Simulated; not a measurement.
# IrK2F6, r2SCAN +U with spin-orbit coupling: a self-consistent calculation at fixed positions

Program: an electronic-structure code (development build), plane waves with its own PAW datasets. The cell is a known structure type with other elements put in, at an estimated volume. It was generated, and needn't be a real material.

## Input

Lengths are in Å, energies in eV and positions fractional. Keys for the starting density, mixing and convergence are left out.

```yaml
crystal:
  lattice:
    - [0.0, 4.14027565, 4.14027565]
    - [4.14027565, 0.0, 4.14027565]
    - [4.14027565, 4.14027565, 0.0]
  atoms:
    - { symbol: Ir, position: [0.0, 0.0, 0.0] }
    - { symbol: K, position: [0.25, 0.25, 0.25] }
    - { symbol: K, position: [0.75, 0.75, 0.75] }
    - { symbol: F, position: [0.767702508, 0.232297492, 0.232297492] }
    - { symbol: F, position: [0.232297492, 0.767702508, 0.767702508] }
    - { symbol: F, position: [0.232297492, 0.767702508, 0.232297492] }
    - { symbol: F, position: [0.767702508, 0.232297492, 0.767702508] }
    - { symbol: F, position: [0.232297492, 0.232297492, 0.767702508] }
    - { symbol: F, position: [0.767702508, 0.767702508, 0.232297492] }
kpoints:
  mp_grid: { grid: [4, 4, 4], shift: [0.0, 0.0, 0.0] }
magnetization:
  noncollinear: true
  spin_orbit: true
scf:
  occupations: { method: fermi_dirac, width: 0.022 }
hamiltonian:
  pseudopotentials: { kind: paw_fr }
  xc: r2scan
  hubbard:
    projectors: all-electron-ortho-atomic
    sites: [{ species: Ir, l: d, u_eff: 2.29 }]
basis:
  ecutwfc: 500
```

## Result

- Free energy: -19868.8943 eV per cell, -2207.6549 eV per atom (its zero depends on the PAW datasets)
- Energy extrapolated to zero smearing: -19868.8822 eV per cell
- Valence electrons: 77
- k-points at the start of the run: 8
- Spin: spinor wavefunctions, with every site's spin moment under 0.01 μB

Electrons near each atom are the smooth valence density's integral over a sphere (radii in Å: Ir 1.40, K 1.40, F 0.96). The spheres may overlap, only waves up to 11 Å⁻¹ are summed, and the values aren't ionic charges.

| Atom | Electrons |
|---|---|
| Ir 1 | 16.72 |
| K 2 | 7.81 |
| K 3 | 7.81 |
| F 4 | 6.75 |
| F 5 | 6.75 |
| F 6 | 6.75 |
| F 7 | 6.75 |
| F 8 | 6.75 |
| F 9 | 6.75 |

Eigenvalues of the Hubbard occupation matrices (spin and orbital together):

- Ir 1 5d: 0.36 0.36 0.36 0.36 0.67 0.67 0.99 0.99 0.99 0.99

Long-wave Fourier components of the smooth valence density, as the integral over the cell of the density times exp(-iG·r), in electrons:

| h k l | d, Å | Re | Im |
|---|---|---|---|
| 0 0 1 | 4.781 | 17.4 | 0.00 |
| 0 1 0 | 4.781 | 17.4 | 0.00 |
| 1 0 0 | 4.781 | 17.4 | 0.00 |
| 1 1 1 | 4.781 | 17.4 | 0.00 |
| 0 1 1 | 4.140 | 12.4 | 0.00 |
| 1 0 1 | 4.140 | 12.4 | 0.00 |
| 1 1 0 | 4.140 | 12.4 | 0.00 |
| 1 2 1 | 2.928 | 9.07 | 0.00 |
| 2 1 1 | 2.928 | 9.07 | 0.00 |
| 0 1 -1 | 2.928 | 9.07 | 0.00 |
| 1 0 -1 | 2.928 | 9.07 | 0.00 |
| 1 1 2 | 2.928 | 9.07 | 0.00 |
| 1 -1 0 | 2.928 | 9.07 | 0.00 |
| 0 1 2 | 2.497 | 6.98 | 0.00 |

A later search on this cell and these settings reached a state 39 meV per atom lower, so the state above isn't the ground state.
